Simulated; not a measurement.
# Os3Ga9Tb3, r2SCAN: a self-consistent calculation at fixed positions

Program: an electronic-structure code (development build), plane waves with its own PAW datasets. The cell is a crystal's, with a point defect. It was generated, and needn't be a real material.

## Input

Lengths are in Å, energies in eV and positions fractional. Keys for the starting density, mixing and convergence are left out.

```yaml
crystal:
  lattice:
    - [6.431374, -0.020513, -0.013569]
    - [-0.020513, 6.368559, -0.039296]
    - [-0.013569, -0.039296, 6.531891]
  atoms:
    - { symbol: Os, position: [0.99127, 0.509691, 0.519728] }
    - { symbol: Os, position: [0.504918, 0.982281, 0.50587] }
    - { symbol: Ga, position: [0.496447, 0.500843, 0.002806] }
    - { symbol: Tb, position: [0.512724, 0.98311, 0.026328] }
    - { symbol: Tb, position: [0.013622, 0.487703, 0.014084] }
    - { symbol: Tb, position: [0.974412, 0.010593, 0.495737] }
    - { symbol: Os, position: [0.002768, 0.991818, 0.982837] }
    - { symbol: Ga, position: [0.285416, 0.314088, 0.287866] }
    - { symbol: Ga, position: [0.713036, 0.289125, 0.283951] }
    - { symbol: Ga, position: [0.736254, 0.716008, 0.298654] }
    - { symbol: Ga, position: [0.285091, 0.710947, 0.291151] }
    - { symbol: Ga, position: [0.313759, 0.723146, 0.719878] }
    - { symbol: Ga, position: [0.719453, 0.729588, 0.71266] }
    - { symbol: Ga, position: [0.725621, 0.282908, 0.700681] }
    - { symbol: Ga, position: [0.300785, 0.272037, 0.74266] }
kpoints:
  mp_grid: { grid: [3, 3, 3], shift: [0.0, 0.0, 0.0] }
magnetization:
  spin_polarized: false
scf:
  occupations: { method: fermi_dirac, width: 0.0216 }
  lower_state_search: standard
hamiltonian:
  pseudopotentials: { kind: paw }
  xc: r2scan
basis:
  ecutwfc: 500
```

## Result

- Free energy: -98162.6368 eV per cell, -6544.1758 eV per atom (its zero depends on the PAW datasets)
- Energy extrapolated to zero smearing: -98162.6294 eV per cell
- Valence electrons: 222
- k-points at the start of the run: 14
- Spin: not polarised

Electrons near each atom are the smooth valence density's integral over a sphere (radii in Å: Os 1.40, Ga 1.40, Tb 1.40). The spheres may overlap, only waves up to 11 Å⁻¹ are summed, and the values aren't ionic charges.

| Atom | Electrons |
|---|---|
| Os 1 | 14.88 |
| Os 2 | 14.95 |
| Ga 3 | 12.30 |
| Tb 4 | 16.91 |
| Tb 5 | 16.90 |
| Tb 6 | 16.95 |
| Os 7 | 14.48 |
| Ga 8 | 12.19 |
| Ga 9 | 12.21 |
| Ga 10 | 12.30 |
| Ga 11 | 12.23 |
| Ga 12 | 12.22 |
| Ga 13 | 12.32 |
| Ga 14 | 12.22 |
| Ga 15 | 12.11 |

Long-wave Fourier components of the smooth valence density, as its integral over the cell times exp(-iG·r), in electrons:

| h k l | d, Å | Re | Im |
|---|---|---|---|
| 0 0 1 | 6.532 | -6.80 | -0.69 |
| 1 0 0 | 6.431 | -2.53 | 4.69 |
| 0 1 0 | 6.368 | -1.60 | 3.36 |
| 1 0 -1 | 4.592 | -8.76 | -7.91 |
| 0 1 -1 | 4.588 | -9.36 | -5.78 |
| 1 0 1 | 4.573 | -9.33 | -7.58 |
| 1 -1 0 | 4.540 | -11.9 | 9.58 |
| 0 1 1 | 4.532 | -9.13 | 1.48 |
| 1 1 0 | 4.511 | -12.6 | 2.39 |
| 1 -1 1 | 3.738 | 4.72 | 3.52 |
| 1 1 -1 | 3.732 | -3.41 | -0.21 |
| 1 -1 -1 | 3.718 | 3.71 | -2.29 |
| 1 1 1 | 3.692 | 5.35 | 1.17 |
| 0 0 2 | 3.266 | 7.04 | -2.71 |

This state isn't known to be the ground state.
